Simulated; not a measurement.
# Tl2Ti2, r2SCAN0: a self-consistent calculation at fixed positions

Program: an electronic-structure code (development build), plane waves with its own PAW datasets. The cell is a known structure type with other elements put in, at an estimated volume. It was generated, and needn't be a real material.

## Input

Lengths are in Å, energies in eV and positions fractional. Keys for the starting density, mixing and convergence are left out.

```yaml
crystal:
  lattice:
    - [4.567854, 0.0, 0.0]
    - [-2.283927, 3.955879, 0.0]
    - [0.0, 0.0, 5.712398]
  atoms:
    - { symbol: Tl, position: [0.3333, 0.6667, 0.25] }
    - { symbol: Tl, position: [0.6666, 0.3333, 0.75] }
    - { symbol: Ti, position: [0.0, 0.0, 0.0], spin: 1.0 }
    - { symbol: Ti, position: [0.0, 0.0, 0.5], spin: 1.0 }
kpoints:
  mp_grid: { grid: [5, 5, 3], shift: [0, 0, 0] }
magnetization:
  spin_polarized: true
scf:
  occupations: { method: fermi_dirac }
hamiltonian:
  pseudopotentials: { kind: paw }
  xc: r2scan0
basis:
  ecutwfc: 500
```

## Result

- Free energy: -27915.8827 eV per cell, -6978.9707 eV per atom (its zero depends on the PAW datasets)
- Energy extrapolated to zero smearing: -27915.8737 eV per cell
- Valence electrons: 50
- k-points at the start of the run: 18
- Spin: collinear
- Total spin moment of the cell: about 5.3 μB

Electrons near each atom are the smooth valence density's integral over a sphere (radii in Å: Tl 1.40, Ti 1.40). The spheres may overlap, only waves up to 11 Å⁻¹ are summed, and the values aren't ionic charges. The spin moments are the program's own, from other spheres that don't overlap.

| Atom | Electrons | Spin moment, μB |
|---|---|---|
| Tl 1 | 11.38 | 0.12 |
| Tl 2 | 11.38 | 0.12 |
| Ti 3 | 10.68 | 1.84 |
| Ti 4 | 10.68 | 1.84 |

Long-wave Fourier components of the smooth valence density, as its integral over the cell times exp(-iG·r), in electrons:

| h k l | d, Å | Re | Im |
|---|---|---|---|
| 0 1 0 | 3.956 | 8.57 | 0.00 |
| 1 0 0 | 3.956 | 8.57 | 0.00 |
| 1 -1 0 | 3.956 | 8.57 | 0.00 |
| 0 1 1 | 3.252 | 13.0 | 0.00 |
| 0 1 -1 | 3.252 | -13.0 | 0.00 |
| 1 0 1 | 3.252 | -12.9 | 0.00 |
| 1 0 -1 | 3.252 | 12.9 | 0.00 |
| 1 -1 1 | 3.252 | 12.9 | 0.00 |
| 1 -1 -1 | 3.252 | -12.9 | 0.00 |
| 0 0 2 | 2.856 | 0.59 | 0.00 |
| 0 1 2 | 2.316 | 16.4 | 0.00 |
| 0 1 -2 | 2.316 | 16.4 | 0.00 |
| 1 0 2 | 2.316 | 16.4 | 0.00 |
| 1 0 -2 | 2.316 | 16.4 | 0.00 |

This state isn't known to be the ground state.
